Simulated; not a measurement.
# Hg3Tb, PBE: a self-consistent calculation at fixed positions

Program: an electronic-structure code (development build), plane waves with its own PAW datasets. The cell is a known structure type with other elements put in, then strained and with its atoms displaced. It was generated, and needn't be a real material.

## Input

Lengths are in Å, energies in eV and positions fractional. Keys for the starting density, mixing and convergence are left out.

```yaml
crystal:
  lattice:
    - [4.697179, 0.007689, -0.012651]
    - [0.007689, 4.620795, 0.029553]
    - [-0.012651, 0.029553, 4.682473]
  atoms:
    - { symbol: Hg, position: [0.954156, 0.489058, 0.465189] }
    - { symbol: Hg, position: [0.50444, 0.027504, 0.512915] }
    - { symbol: Hg, position: [0.461051, 0.584319, 0.029688] }
    - { symbol: Tb, position: [0.958941, 0.000146, 0.037478] }
kpoints:
  mp_grid: { grid: [4, 4, 4], shift: [0.0, 0.0, 0.0] }
magnetization:
  spin_polarized: false
scf:
  occupations: { method: fermi_dirac }
  lower_state_search: "off"
hamiltonian:
  pseudopotentials: { kind: paw }
  xc: pbe
basis:
  ecutwfc: 420
```

## Result

- Free energy: -51380.2684 eV per cell, -12845.0671 eV per atom (its zero depends on the PAW datasets)
- Energy extrapolated to zero smearing: -51379.8255 eV per cell
- Valence electrons: 79
- k-points at the start of the run: 36
- Spin: not polarised

Electrons near each atom are the smooth valence density's integral over a sphere (radii in Å: Hg 1.40, Tb 1.40). The spheres may overlap, only waves up to 11 Å⁻¹ are summed, and the values aren't ionic charges.

| Atom | Electrons |
|---|---|
| Hg 1 | 18.61 |
| Hg 2 | 18.59 |
| Hg 3 | 18.61 |
| Tb 4 | 16.86 |

Long-wave Fourier components of the smooth valence density, as its integral over the cell times exp(-iG·r), in electrons:

| h k l | d, Å | Re | Im |
|---|---|---|---|
| 1 0 0 | 4.697 | -1.95 | 4.97 |
| 0 0 1 | 4.682 | -1.53 | -8.75 |
| 0 1 0 | 4.620 | 0.75 | 4.30 |
| 1 0 -1 | 3.325 | -1.28 | 0.10 |
| 0 1 1 | 3.310 | 1.83 | 13.2 |
| 1 0 1 | 3.307 | 0.62 | -8.55 |
| 1 1 0 | 3.300 | -0.85 | -2.61 |
| 1 -1 0 | 3.288 | -4.82 | 7.74 |
| 0 1 -1 | 3.268 | -0.66 | 6.66 |
| 1 -1 -1 | 2.707 | 38.4 | 16.9 |
| 1 1 1 | 2.704 | 41.2 | -1.91 |
| 1 1 -1 | 2.690 | 43.0 | 4.10 |
| 1 -1 1 | 2.675 | 41.3 | 12.0 |
| 2 0 0 | 2.349 | 34.6 | 14.0 |

This state isn't known to be the ground state.
